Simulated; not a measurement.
# Cu5Sn2, r2SCAN: a self-consistent calculation at fixed positions

Program: an electronic-structure code (development build), plane waves with its own PAW datasets. The cell is a crystal's, with a point defect. It was generated, and needn't be a real material.

## Input

Lengths are in Å, energies in eV and positions fractional. Keys for the starting density, mixing and convergence are left out.

```yaml
crystal:
  lattice:
    - [5.541959, 0.021555, -0.028673]
    - [0.016961, 4.223168, -0.030829]
    - [-0.024756, -0.033827, 4.6277]
  atoms:
    - { symbol: Cu, position: [0.006501, 0.477928, 0.628302] }
    - { symbol: Cu, position: [0.463214, 0.933727, 0.348452] }
    - { symbol: Sn, position: [0.014663, 0.025506, 0.281067] }
    - { symbol: Sn, position: [0.526645, 0.550529, 0.680863] }
    - { symbol: Cu, position: [0.285466, 0.034951, 0.840704] }
    - { symbol: Cu, position: [0.818217, 0.063402, 0.845146] }
    - { symbol: Cu, position: [0.258601, 0.425682, 0.12225] }
kpoints:
  mp_grid: { grid: [3, 4, 4], shift: [0.5, 0.0, 0.5] }
magnetization:
  spin_polarized: false
scf:
  occupations: { method: fermi_dirac }
  lower_state_search: "off"
hamiltonian:
  pseudopotentials: { kind: paw }
  xc: r2scan
basis:
  ecutwfc: 500
```

## Result

- Free energy: -45230.4851 eV per cell, -6461.4979 eV per atom (its zero depends on the PAW datasets)
- Energy extrapolated to zero smearing: -45230.4415 eV per cell
- Valence electrons: 123
- k-points at the start of the run: 24
- Spin: not polarised

Electrons near each atom are the smooth valence density's integral over a sphere (radii in Å: Cu 1.40, Sn 1.40). The spheres may overlap, only waves up to 11 Å⁻¹ are summed, and the values aren't ionic charges.

| Atom | Electrons |
|---|---|
| Cu 1 | 18.70 |
| Cu 2 | 18.83 |
| Sn 3 | 12.62 |
| Sn 4 | 12.51 |
| Cu 5 | 19.09 |
| Cu 6 | 18.80 |
| Cu 7 | 19.11 |

Long-wave Fourier components of the smooth valence density, as its integral over the cell times exp(-iG·r), in electrons:

| h k l | d, Å | Re | Im |
|---|---|---|---|
| 1 0 0 | 5.542 | 3.03 | -22.4 |
| 0 0 1 | 4.627 | 2.63 | 14.0 |
| 0 1 0 | 4.223 | 15.6 | -11.4 |
| 1 0 -1 | 3.570 | 15.7 | -18.6 |
| 1 0 1 | 3.534 | -13.1 | -0.11 |
| 1 1 0 | 3.371 | -12.3 | -6.70 |
| 1 -1 0 | 3.346 | -4.29 | 20.7 |
| 0 1 -1 | 3.142 | 4.56 | -8.38 |
| 0 1 1 | 3.097 | 15.6 | -17.0 |
| 2 0 0 | 2.771 | 5.34 | 19.5 |
| 1 1 -1 | 2.748 | 3.25 | 10.2 |
| 1 -1 1 | 2.718 | 26.4 | 1.27 |
| 1 -1 -1 | 2.705 | 9.76 | 9.02 |
| 1 1 1 | 2.702 | 17.4 | 20.6 |

This state isn't known to be the ground state.
